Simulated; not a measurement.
# ReF6, PBE: a self-consistent calculation at fixed positions

Program: an electronic-structure code (development build), plane waves with its own PAW datasets. The cell is a crystal's, with a point defect. It was generated, and needn't be a real material.

## Input

Lengths are in Å, energies in eV and positions fractional. Keys for the starting density, mixing and convergence are left out.

```yaml
crystal:
  lattice:
    - [2.472241, 4.338514, -0.022751]
    - [-2.48882, 4.348086, -0.024449]
    - [0.007047, -2.91994, 4.542016]
  atoms:
    - { symbol: Re, position: [0.488503, 0.512239, 0.49886] }
    - { symbol: F, position: [0.237298, 0.602015, 0.751884] }
    - { symbol: F, position: [0.939352, 0.224432, 0.768909] }
    - { symbol: F, position: [0.605036, 0.892328, 0.742533] }
    - { symbol: F, position: [0.746167, 0.373902, 0.253438] }
    - { symbol: F, position: [0.072222, 0.781654, 0.245631] }
    - { symbol: F, position: [0.399536, 0.089988, 0.247331] }
kpoints:
  mp_grid: { grid: [5, 5, 4], shift: [0.0, 0.0, 0.5] }
magnetization:
  spin_polarized: false
scf:
  occupations: { method: fermi_dirac }
  lower_state_search: "off"
hamiltonian:
  pseudopotentials: { kind: paw }
  xc: pbe
basis:
  ecutwfc: 420
```

## Result

- Free energy: -15714.0090 eV per cell, -2244.8584 eV per atom (its zero depends on the PAW datasets)
- Energy extrapolated to zero smearing: -15713.8862 eV per cell
- Valence electrons: 57
- k-points at the start of the run: 50
- Spin: not polarised

Electrons near each atom are the smooth valence density's integral over a sphere (radii in Å: Re 1.40, F 0.96). The spheres may overlap, only waves up to 11 Å⁻¹ are summed, and the values aren't ionic charges.

| Atom | Electrons |
|---|---|
| Re 1 | 13.42 |
| F 2 | 6.58 |
| F 3 | 6.54 |
| F 4 | 6.61 |
| F 5 | 6.61 |
| F 6 | 6.56 |
| F 7 | 6.58 |

Long-wave Fourier components of the smooth valence density, as the integral over the cell of the density times exp(-iG·r), in electrons:

| h k l | d, Å | Re | Im |
|---|---|---|---|
| 0 0 1 | 4.526 | -10.0 | -0.10 |
| 1 1 -1 | 4.150 | -9.98 | 1.50 |
| 0 1 0 | 4.105 | -7.12 | 0.53 |
| 1 0 0 | 4.094 | -8.21 | -0.99 |
| 0 1 -1 | 3.652 | 12.2 | -0.18 |
| 1 0 -1 | 3.641 | 10.3 | -0.55 |
| 1 1 0 | 3.641 | 11.6 | 0.04 |
| 1 1 -2 | 2.689 | 3.81 | -1.67 |
| 0 1 1 | 2.660 | 4.37 | -2.06 |
| 1 0 1 | 2.658 | 7.57 | 1.12 |
| 1 2 -1 | 2.505 | -7.60 | -1.06 |
| 2 1 -1 | 2.497 | -9.94 | -0.57 |
| 1 -1 0 | 2.481 | -5.30 | 1.34 |
| 0 1 -2 | 2.304 | -9.36 | 1.13 |

This state isn't known to be the ground state.
